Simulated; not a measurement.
# Cu2Sc2O4, r2SCAN +U: a self-consistent calculation at fixed positions

Program: an electronic-structure code (development build), plane waves with its own PAW datasets. The cell matches entry 4000159 of the Crystallography Open Database, at 1.000 times its volume per atom.

## Input

Lengths are in Å, energies in eV and positions fractional. Keys for the starting density, mixing and convergence are left out.

```yaml
crystal:
  lattice:
    - [3.21598641, 0.0, 0.0]
    - [-1.60799321, 2.78512182, 0.0]
    - [0.0, 0.0, 11.40553321]
  atoms:
    - { symbol: Cu, position: [0.3333, 0.6667, 0.25] }
    - { symbol: Cu, position: [0.6666, 0.3333, 0.75] }
    - { symbol: Sc, position: [0.0, 0.0, 0.0] }
    - { symbol: Sc, position: [0.0, 0.0, 0.5] }
    - { symbol: O, position: [0.3333, 0.6667, 0.08945] }
    - { symbol: O, position: [0.6666, 0.3333, 0.58945] }
    - { symbol: O, position: [0.3333, 0.6667, 0.41055] }
    - { symbol: O, position: [0.6667, 0.3334, 0.91055] }
kpoints:
  mp_grid: { grid: [6, 6, 2], shift: [0.0, 0.0, 0.5] }
magnetization:
  spin_polarized: false
scf:
  occupations: { method: fermi_dirac }
hamiltonian:
  pseudopotentials: { kind: paw }
  xc: r2scan
  hubbard: { projectors: atomic, sites: [{ species: Cu, l: d, u_eff: 6.27 }] }
basis:
  ecutwfc: 500
```

## Result

- Free energy: -19827.2087 eV per cell, -2478.4011 eV per atom (its zero depends on the PAW datasets)
- Energy extrapolated to zero smearing: -19827.2087 eV per cell
- Valence electrons: 84
- k-points at the start of the run: 36
- Spin: not polarised

Electrons near each atom are the smooth valence density's integral over a sphere (radii in Å: Cu 1.40, Sc 1.40, O 0.95). The spheres may overlap, only waves up to 11 Å⁻¹ are summed, and the values aren't ionic charges.

| Atom | Electrons |
|---|---|
| Cu 1 | 19.04 |
| Cu 2 | 19.04 |
| Sc 3 | 9.92 |
| Sc 4 | 9.92 |
| O 5 | 5.82 |
| O 6 | 5.82 |
| O 7 | 5.82 |
| O 8 | 5.82 |

Eigenvalues of the Hubbard occupation matrices (for one spin):

- Cu 1 3d: 0.93 1.00 1.00 1.00 1.00
- Cu 2 3d: 0.93 1.00 1.00 1.00 1.00

Long-wave Fourier components of the smooth valence density, as its integral over the cell times exp(-iG·r), in electrons:

| h k l | d, Å | Re | Im |
|---|---|---|---|
| 0 0 2 | 5.703 | -7.15 | 0.00 |
| 0 0 4 | 2.851 | 29.7 | 0.00 |
| 1 -1 0 | 2.785 | -11.0 | -0.01 |
| 1 0 0 | 2.785 | -11.0 | -0.01 |
| 0 1 0 | 2.785 | -11.0 | 0.00 |
| 1 -1 1 | 2.706 | 31.8 | 0.01 |
| 1 -1 -1 | 2.706 | -31.8 | -0.01 |
| 1 0 1 | 2.706 | -31.8 | -0.01 |
| 1 0 -1 | 2.706 | 31.8 | 0.01 |
| 0 1 1 | 2.706 | 31.8 | 0.00 |
| 0 1 -1 | 2.706 | -31.8 | 0.00 |
| 1 -1 2 | 2.503 | 20.5 | 0.00 |
| 1 -1 -2 | 2.503 | 20.5 | 0.00 |
| 1 0 2 | 2.503 | 20.5 | 0.01 |

This state isn't known to be the ground state.
